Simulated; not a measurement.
# La6Pb2, r2SCAN +U: a self-consistent calculation at fixed positions

Program: an electronic-structure code (development build), plane waves with its own PAW datasets. The cell is a crystal's, with a point defect. It was generated, and needn't be a real material.

## Input

Lengths are in Å, energies in eV and positions fractional. Keys for the starting density, mixing and convergence are left out.

```yaml
crystal:
  lattice:
    - [5.525557, -0.003574, -5.553573]
    - [0.003185, 5.52056, 0.006759]
    - [5.522303, 0.009943, 5.550319]
  atoms:
    - { symbol: La, position: [0.22662, 0.515109, 0.756159] }
    - { symbol: Pb, position: [0.742186, 0.516765, 0.239345] }
    - { symbol: La, position: [0.003945, 0.018816, 0.482729] }
    - { symbol: La, position: [0.498276, 0.988471, 0.980517] }
    - { symbol: La, position: [0.256964, 0.498328, 0.2523] }
    - { symbol: La, position: [0.747666, 0.514899, 0.732419] }
    - { symbol: La, position: [0.009603, 0.999115, 0.023156] }
    - { symbol: Pb, position: [0.519061, 0.012608, 0.503952] }
kpoints:
  mp_grid: { grid: [3, 3, 3], shift: [0.0, 0.5, 0.0] }
magnetization:
  spin_polarized: false
scf:
  occupations: { method: fermi_dirac }
  lower_state_search: "off"
hamiltonian:
  pseudopotentials: { kind: paw }
  xc: r2scan
  hubbard:
    projectors: all-electron-ortho-atomic
    sites: [{ species: La, l: f, u_eff: 4.35 }]
basis:
  ecutwfc: 500
```

## Result

- Free energy: -61430.1386 eV per cell, -7678.7673 eV per atom (its zero depends on the PAW datasets)
- Energy extrapolated to zero smearing: -61429.9696 eV per cell
- Valence electrons: 94
- k-points at the start of the run: 14
- Spin: not polarised

Electrons near each atom are the smooth valence density's integral over a sphere (radii in Å: La 1.40, Pb 1.40). The spheres may overlap, only waves up to 11 Å⁻¹ are summed, and the values aren't ionic charges.

| Atom | Electrons |
|---|---|
| La 1 | 8.15 |
| Pb 2 | 11.97 |
| La 3 | 8.13 |
| La 4 | 8.11 |
| La 5 | 8.12 |
| La 6 | 8.11 |
| La 7 | 8.15 |
| Pb 8 | 11.97 |

Eigenvalues of the Hubbard occupation matrices (for one spin):

- La 1 4f: 0.00 0.00 0.00 0.00 0.00 0.00 0.00
- La 3 4f: 0.00 0.00 0.00 0.00 0.00 0.00 0.00
- La 4 4f: 0.00 0.00 0.00 0.00 0.00 0.00 0.00
- La 5 4f: 0.00 0.00 0.00 0.00 0.00 0.00 0.00
- La 6 4f: 0.00 0.00 0.00 0.00 0.00 0.00 0.00
- La 7 4f: 0.00 0.00 0.00 0.00 0.00 0.00 0.01

Long-wave Fourier components of the smooth valence density, as its integral over the cell times exp(-iG·r), in electrons:

| h k l | d, Å | Re | Im |
|---|---|---|---|
| 1 0 0 | 7.834 | -3.12 | 4.08 |
| 0 0 1 | 7.829 | -3.45 | -4.34 |
| 1 0 -1 | 5.552 | 0.14 | -0.81 |
| 1 0 1 | 5.524 | 7.15 | -3.33 |
| 0 1 0 | 5.521 | 0.03 | 1.38 |
| 0 1 1 | 4.517 | -4.32 | 5.38 |
| 1 -1 0 | 4.515 | -2.72 | -2.86 |
| 1 1 0 | 4.511 | -4.88 | -3.62 |
| 0 1 -1 | 4.506 | -3.61 | -1.06 |
| 1 -1 -1 | 3.920 | 7.65 | 4.04 |
| 2 0 0 | 3.917 | 0.04 | -5.27 |
| 0 0 2 | 3.915 | -0.34 | -1.48 |
| 1 1 -1 | 3.910 | 7.83 | 0.98 |
| 1 1 1 | 3.907 | -0.23 | -4.44 |

This state isn't known to be the ground state.
